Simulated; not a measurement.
# ScInAg2, r2SCAN: a self-consistent calculation at fixed positions

Program: an electronic-structure code (development build), plane waves with its own PAW datasets. The cell matches entry 1509650 of the Crystallography Open Database, at 1.033 times its volume per atom.

## Input

Lengths are in Å, energies in eV and positions fractional. Keys for the starting density, mixing and convergence are left out.

```yaml
crystal:
  lattice:
    - [0.0, 3.396646, 3.396646]
    - [3.396646, 0.0, 3.396646]
    - [3.396646, 3.396646, 0.0]
  atoms:
    - { symbol: Sc, position: [0.5, 0.5, 0.5] }
    - { symbol: In, position: [0.0, 0.0, 0.0] }
    - { symbol: Ag, position: [0.25, 0.25, 0.25] }
    - { symbol: Ag, position: [0.75, 0.75, 0.75] }
kpoints:
  mp_grid: { grid: [5, 5, 5], shift: [0.0, 0.0, 0.0] }
magnetization:
  spin_polarized: false
scf:
  occupations: { method: gaussian, width: 0.1056 }
  lower_state_search: "off"
hamiltonian:
  pseudopotentials: { kind: paw }
  xc: r2scan
basis:
  ecutwfc: 500
```

## Result

- Free energy: -22961.6472 eV per cell, -5740.4118 eV per atom (its zero depends on the PAW datasets)
- Energy extrapolated to zero smearing: -22961.6395 eV per cell
- Valence electrons: 62
- k-points at the start of the run: 10
- Spin: not polarised

Electrons near each atom are the smooth valence density's integral over a sphere (radii in Å: Sc 1.40, In 1.40, Ag 1.40). The spheres may overlap, only waves up to 11 Å⁻¹ are summed, and the values aren't ionic charges.

| Atom | Electrons |
|---|---|
| Sc 1 | 9.42 |
| In 2 | 11.51 |
| Ag 3 | 18.16 |
| Ag 4 | 18.16 |

Long-wave Fourier components of the smooth valence density, as its integral over the cell times exp(-iG·r), in electrons:

| h k l | d, Å | Re | Im |
|---|---|---|---|
| 0 1 0 | 3.922 | 1.63 | 0.00 |
| 1 0 0 | 3.922 | 1.63 | 0.00 |
| 0 0 1 | 3.922 | 1.63 | 0.00 |
| 1 1 1 | 3.922 | 1.63 | 0.00 |
| 0 1 1 | 3.397 | -12.2 | 0.00 |
| 1 0 1 | 3.397 | -12.2 | 0.00 |
| 1 1 0 | 3.397 | -12.2 | 0.00 |
| 1 -1 0 | 2.402 | 31.8 | 0.00 |
| 0 1 -1 | 2.402 | 31.8 | 0.00 |
| 1 0 -1 | 2.402 | 31.8 | 0.00 |
| 1 1 2 | 2.402 | 31.8 | 0.00 |
| 1 2 1 | 2.402 | 31.8 | 0.00 |
| 2 1 1 | 2.402 | 31.8 | 0.00 |
| 0 2 1 | 2.048 | 0.68 | 0.00 |

This state isn't known to be the ground state.
